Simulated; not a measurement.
# Ca2O6Co2, r2SCAN: a self-consistent calculation at fixed positions

Program: an electronic-structure code (development build), plane waves with its own PAW datasets. The cell is a known structure type with other elements put in, at an estimated volume. It was generated, and needn't be a real material.

## Input

Lengths are in Å, energies in eV and positions fractional. Keys for the starting density, mixing and convergence are left out.

```yaml
crystal:
  lattice:
    - [5.29784162, 0.0, 0.0]
    - [-2.64892081, 4.58806711, 0.0]
    - [0.0, 0.0, 4.47162373]
  atoms:
    - { symbol: Ca, position: [0.3333, 0.6667, 0.75] }
    - { symbol: Ca, position: [0.6666, 0.3333, 0.25] }
    - { symbol: O, position: [0.158, 0.316, 0.25] }
    - { symbol: O, position: [0.842, 0.158, 0.75] }
    - { symbol: O, position: [0.684, 0.842, 0.25] }
    - { symbol: O, position: [0.842, 0.684, 0.75] }
    - { symbol: O, position: [0.158, 0.842, 0.25] }
    - { symbol: O, position: [0.316, 0.158, 0.75] }
    - { symbol: Co, position: [0.0, 0.0, 0.0], spin: 3.0 }
    - { symbol: Co, position: [0.0, 0.0, 0.5], spin: 3.0 }
kpoints:
  mp_grid: { grid: [4, 4, 4], shift: [0.0, 0.0, 0.0] }
magnetization:
  spin_polarized: true
  magnetic_field: -13.72
scf:
  occupations: { method: methfessel_paxton, width: 0.0622 }
hamiltonian:
  pseudopotentials: { kind: paw }
  xc: r2scan
basis:
  ecutwfc: 500
```

## Result

- Free energy: -17321.5807 eV per cell, -1732.1581 eV per atom (its zero depends on the PAW datasets)
- Energy extrapolated to zero smearing: -17321.5805 eV per cell
- Valence electrons: 90
- k-points at the start of the run: 21
- Spin: collinear
- Total spin moment of the cell: about -2.0 μB

Electrons near each atom are the smooth valence density's integral over a sphere (radii in Å: Ca 1.40, O 0.95, Co 1.39). The spheres may overlap, only waves up to 11 Å⁻¹ are summed, and the values aren't ionic charges. The spin moments are the program's own, from other spheres that don't overlap.

| Atom | Electrons | Spin moment, μB |
|---|---|---|
| Ca 1 | 8.30 | 0.00 |
| Ca 2 | 8.30 | 0.00 |
| O 3 | 5.73 | -0.07 |
| O 4 | 5.73 | -0.07 |
| O 5 | 5.73 | -0.07 |
| O 6 | 5.73 | -0.07 |
| O 7 | 5.73 | -0.07 |
| O 8 | 5.73 | -0.07 |
| Co 9 | 19.05 | -0.74 |
| Co 10 | 19.05 | -0.74 |

Long-wave Fourier components of the smooth valence density, as the integral over the cell of the density times exp(-iG·r), in electrons:

| h k l | d, Å | Re | Im |
|---|---|---|---|
| 0 1 0 | 4.588 | 29.1 | 0.00 |
| 1 0 0 | 4.588 | 29.1 | 0.00 |
| 1 -1 0 | 4.588 | 29.1 | 0.00 |
| 0 1 1 | 3.202 | -3.04 | 0.00 |
| 0 1 -1 | 3.202 | 3.04 | 0.00 |
| 1 0 1 | 3.202 | 3.04 | 0.00 |
| 1 0 -1 | 3.202 | -3.04 | 0.00 |
| 1 -1 1 | 3.202 | -3.04 | 0.00 |
| 1 -1 -1 | 3.202 | 3.04 | 0.00 |
| 1 1 0 | 2.649 | 25.1 | 0.00 |
| 1 -2 0 | 2.649 | 25.1 | 0.00 |
| 2 -1 0 | 2.649 | 25.1 | 0.01 |
| 0 2 0 | 2.294 | 6.29 | 0.00 |
| 2 0 0 | 2.294 | 6.29 | 0.00 |

This state isn't known to be the ground state.
